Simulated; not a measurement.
# H8N4Na4, PBE: a self-consistent calculation at fixed positions

Program: an electronic-structure code (development build), plane waves with its own PAW datasets. The cell is strained, with displaced atoms. It was generated, and needn't be a real material.

## Input

Lengths are in Å, energies in eV and positions fractional. Keys for the starting density, mixing and convergence are left out.

```yaml
crystal:
  lattice:
    - [-4.476937, 0.012398, 4.050038]
    - [4.43107, 0.008621, 3.999117]
    - [-0.02514, 5.189042, 4.038209]
  atoms:
    - { symbol: H, position: [0.320814, 0.400531, 0.889988] }
    - { symbol: H, position: [0.31966, 0.201891, 0.118426] }
    - { symbol: H, position: [0.591938, 0.682126, 0.100457] }
    - { symbol: H, position: [0.771804, 0.700918, 0.886603] }
    - { symbol: H, position: [0.396417, 0.819699, 0.614577] }
    - { symbol: H, position: [0.456154, 0.035923, 0.398386] }
    - { symbol: H, position: [0.175556, 0.601066, 0.36979] }
    - { symbol: H, position: [0.991412, 0.539473, 0.611826] }
    - { symbol: "N", position: [0.234118, 0.250453, 0.98605] }
    - { symbol: "N", position: [0.762483, 0.762518, 0.980686] }
    - { symbol: "N", position: [0.508408, 0.015706, 0.498837] }
    - { symbol: "N", position: [0.967138, 0.48086, 0.516455] }
    - { symbol: Na, position: [0.85931, 0.83315, 0.298209] }
    - { symbol: Na, position: [0.161192, 0.127455, 0.704725] }
    - { symbol: Na, position: [0.876198, 0.398388, 0.238695] }
    - { symbol: Na, position: [0.589382, 0.081269, 0.821368] }
kpoints:
  mp_grid: { grid: [4, 4, 4], shift: [0.0, 0.5, 0.0] }
magnetization:
  spin_polarized: false
scf:
  occupations: { method: fermi_dirac }
  lower_state_search: "off"
hamiltonian:
  pseudopotentials: { kind: paw }
  xc: pbe
basis:
  ecutwfc: 420
```

## Result

- Free energy: -7607.8287 eV per cell, -475.4893 eV per atom (its zero depends on the PAW datasets)
- Energy extrapolated to zero smearing: -7607.8287 eV per cell
- Valence electrons: 64
- k-points at the start of the run: 32
- Spin: not polarised

Electrons near each atom are the smooth valence density's integral over a sphere (radii in Å: H 0.66, N 1.02, Na 1.40). The spheres may overlap, only waves up to 11 Å⁻¹ are summed, and the values aren't ionic charges.

| Atom | Electrons |
|---|---|
| H 1 | 1.50 |
| H 2 | 0.79 |
| H 3 | 1.22 |
| H 4 | 1.43 |
| H 5 | 0.94 |
| H 6 | 1.47 |
| H 7 | 0.82 |
| H 8 | 1.27 |
| N 9 | 5.34 |
| N 10 | 5.59 |
| N 11 | 5.45 |
| N 12 | 5.28 |
| Na 13 | 8.36 |
| Na 14 | 8.42 |
| Na 15 | 8.39 |
| Na 16 | 8.39 |

Long-wave Fourier components of the smooth valence density, as its integral over the cell times exp(-iG·r), in electrons:

| h k l | d, Å | Re | Im |
|---|---|---|---|
| 1 0 1 | 5.206 | 8.26 | -9.21 |
| 1 0 0 | 5.186 | 7.50 | 8.92 |
| 0 0 1 | 5.178 | -0.53 | 0.73 |
| 0 1 1 | 5.159 | 9.54 | 10.8 |
| 0 1 0 | 5.144 | 9.19 | -7.07 |
| 1 -1 0 | 4.454 | -0.27 | -3.57 |
| 1 1 1 | 4.024 | -0.22 | 0.58 |
| 1 -1 1 | 3.378 | 10.6 | 2.84 |
| 1 -1 -1 | 3.375 | 12.7 | 0.59 |
| 1 1 2 | 3.186 | -24.0 | -1.12 |
| 1 1 0 | 3.170 | -25.7 | -1.32 |
| 2 0 1 | 3.003 | 10.0 | -3.15 |
| 1 0 2 | 2.999 | -15.7 | -10.5 |
| 0 1 2 | 2.989 | -8.79 | 10.1 |

This state isn't known to be the ground state.
